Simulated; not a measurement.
# O6CrMoSr2, r2SCAN: a self-consistent calculation at fixed positions

Program: an electronic-structure code (development build), plane waves with its own PAW datasets. The cell is a known structure type with other elements put in, at an estimated volume. It was generated, and needn't be a real material.

## Input

Lengths are in Å, energies in eV and positions fractional. Keys for the starting density, mixing and convergence are left out.

```yaml
crystal:
  lattice:
    - [0.0, 5.659425, 0.0]
    - [5.659425, 0.0, 0.0]
    - [2.82971199, 2.82971199, -4.02604]
  atoms:
    - { symbol: O, position: [0.2426, 0.2426, 0.5148] }
    - { symbol: O, position: [0.7574, 0.7574, 0.4852] }
    - { symbol: Cr, position: [0.5, 0.5, 0.0] }
    - { symbol: Mo, position: [0.0, 0.0, 0.0] }
    - { symbol: Sr, position: [0.75, 0.25, 0.5] }
    - { symbol: Sr, position: [0.25, 0.75, 0.5] }
    - { symbol: O, position: [0.2187, 0.2689, 0.0] }
    - { symbol: O, position: [0.2689, 0.7813, 0.0] }
    - { symbol: O, position: [0.7813, 0.7311, 0.0] }
    - { symbol: O, position: [0.7311, 0.2187, 0.0] }
kpoints:
  mp_grid: { grid: [4, 4, 5], shift: [0.5, 0.5, 0.5] }
magnetization:
  spin_polarized: false
scf:
  occupations: { method: fermi_dirac, width: 0.0125 }
  lower_state_search: "off"
hamiltonian:
  pseudopotentials: { kind: paw }
  xc: r2scan
basis:
  ecutwfc: 500
```

## Result

- Free energy: -18881.8222 eV per cell, -1888.1822 eV per atom (its zero depends on the PAW datasets)
- Energy extrapolated to zero smearing: -18881.8189 eV per cell
- Valence electrons: 84
- k-points at the start of the run: 40
- Spin: not polarised

Electrons near each atom are the smooth valence density's integral over a sphere (radii in Å: O 0.95, Cr 1.40, Mo 1.40, Sr 1.40). The spheres may overlap, only waves up to 11 Å⁻¹ are summed, and the values aren't ionic charges.

| Atom | Electrons |
|---|---|
| O 1 | 5.73 |
| O 2 | 5.73 |
| Cr 3 | 13.57 |
| Mo 4 | 13.45 |
| Sr 5 | 7.99 |
| Sr 6 | 7.99 |
| O 7 | 5.73 |
| O 8 | 5.73 |
| O 9 | 5.73 |
| O 10 | 5.73 |

Long-wave Fourier components of the smooth valence density, as the integral over the cell of the density times exp(-iG·r), in electrons:

| h k l | d, Å | Re | Im |
|---|---|---|---|
| 0 1 0 | 4.630 | 0.25 | 0.00 |
| 0 1 1 | 4.630 | 0.26 | 0.00 |
| 1 0 0 | 4.630 | 0.25 | 0.00 |
| 1 0 1 | 4.630 | 0.26 | 0.00 |
| 0 0 1 | 4.026 | 18.5 | 0.00 |
| 1 1 1 | 4.002 | 17.9 | 0.00 |
| 1 -1 0 | 4.002 | 17.9 | 0.00 |
| 1 1 2 | 2.838 | 15.5 | 0.00 |
| 1 1 0 | 2.838 | 15.5 | 0.00 |
| 1 -1 1 | 2.838 | 15.5 | 0.00 |
| 1 -1 -1 | 2.838 | 15.5 | 0.00 |
| 0 2 1 | 2.830 | 16.8 | 0.00 |
| 2 0 1 | 2.830 | 16.8 | 0.00 |
| 0 1 2 | 2.425 | -2.57 | 0.00 |

This state isn't known to be the ground state. Spin polarisation was switched off, and a magnetic state may lie much lower.
